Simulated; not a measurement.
# IrO6Cr2Ca, r2SCAN: a self-consistent calculation at fixed positions

Program: an electronic-structure code (development build), plane waves with its own PAW datasets. The cell is a known structure type with other elements put in, at an estimated volume. It was generated, and needn't be a real material.

## Input

Lengths are in Å, energies in eV and positions fractional. Keys for the starting density, mixing and convergence are left out.

```yaml
crystal:
  lattice:
    - [0.0, 3.747039, 3.747039]
    - [3.747039, 0.0, 3.747039]
    - [3.747039, 3.747039, 0.0]
  atoms:
    - { symbol: Ir, position: [0.5, 0.5, 0.5] }
    - { symbol: O, position: [0.7326, 0.2674, 0.2674] }
    - { symbol: O, position: [0.2674, 0.7326, 0.2674] }
    - { symbol: O, position: [0.2674, 0.7326, 0.7326] }
    - { symbol: O, position: [0.7326, 0.2674, 0.7326] }
    - { symbol: O, position: [0.2674, 0.2674, 0.7326] }
    - { symbol: O, position: [0.7326, 0.7326, 0.2674] }
    - { symbol: Cr, position: [0.25, 0.25, 0.25] }
    - { symbol: Cr, position: [0.75, 0.75, 0.75] }
    - { symbol: Ca, position: [0.0, 0.0, 0.0] }
kpoints:
  mp_grid: { grid: [4, 4, 4], shift: [0.0, 0.0, 0.0] }
magnetization:
  spin_polarized: false
scf:
  occupations: { method: fermi_dirac, width: 0.046 }
  lower_state_search: "off"
hamiltonian:
  pseudopotentials: { kind: paw }
  xc: r2scan
basis:
  ecutwfc: 500
```

## Result

- Free energy: -23931.1593 eV per cell, -2393.1159 eV per atom (its zero depends on the PAW datasets)
- Energy extrapolated to zero smearing: -23931.1331 eV per cell
- Valence electrons: 91
- k-points at the start of the run: 8
- Spin: not polarised

Electrons near each atom are the smooth valence density's integral over a sphere (radii in Å: Ir 1.40, O 0.95, Cr 1.40, Ca 1.40). The spheres may overlap, only waves up to 11 Å⁻¹ are summed, and the values aren't ionic charges.

| Atom | Electrons |
|---|---|
| Ir 1 | 19.49 |
| O 2 | 5.92 |
| O 3 | 5.92 |
| O 4 | 5.92 |
| O 5 | 5.92 |
| O 6 | 5.92 |
| O 7 | 5.92 |
| Cr 8 | 12.53 |
| Cr 9 | 12.53 |
| Ca 10 | 9.95 |

Long-wave Fourier components of the smooth valence density, as its integral over the cell times exp(-iG·r), in electrons:

| h k l | d, Å | Re | Im |
|---|---|---|---|
| 1 1 1 | 4.327 | -8.57 | 0.00 |
| 0 0 1 | 4.327 | -8.57 | 0.00 |
| 0 1 0 | 4.327 | -8.57 | 0.00 |
| 1 0 0 | 4.327 | -8.57 | 0.00 |
| 0 1 1 | 3.747 | 7.74 | 0.00 |
| 1 0 1 | 3.747 | 7.74 | 0.00 |
| 1 1 0 | 3.747 | 7.74 | 0.00 |
| 0 1 -1 | 2.650 | 22.8 | 0.00 |
| 1 0 -1 | 2.650 | 22.8 | 0.00 |
| 1 1 2 | 2.650 | 22.8 | 0.00 |
| 1 2 1 | 2.650 | 22.8 | 0.00 |
| 1 -1 0 | 2.650 | 22.8 | 0.00 |
| 2 1 1 | 2.650 | 22.8 | 0.00 |
| 0 1 2 | 2.260 | -1.96 | 0.00 |

This state isn't known to be the ground state.
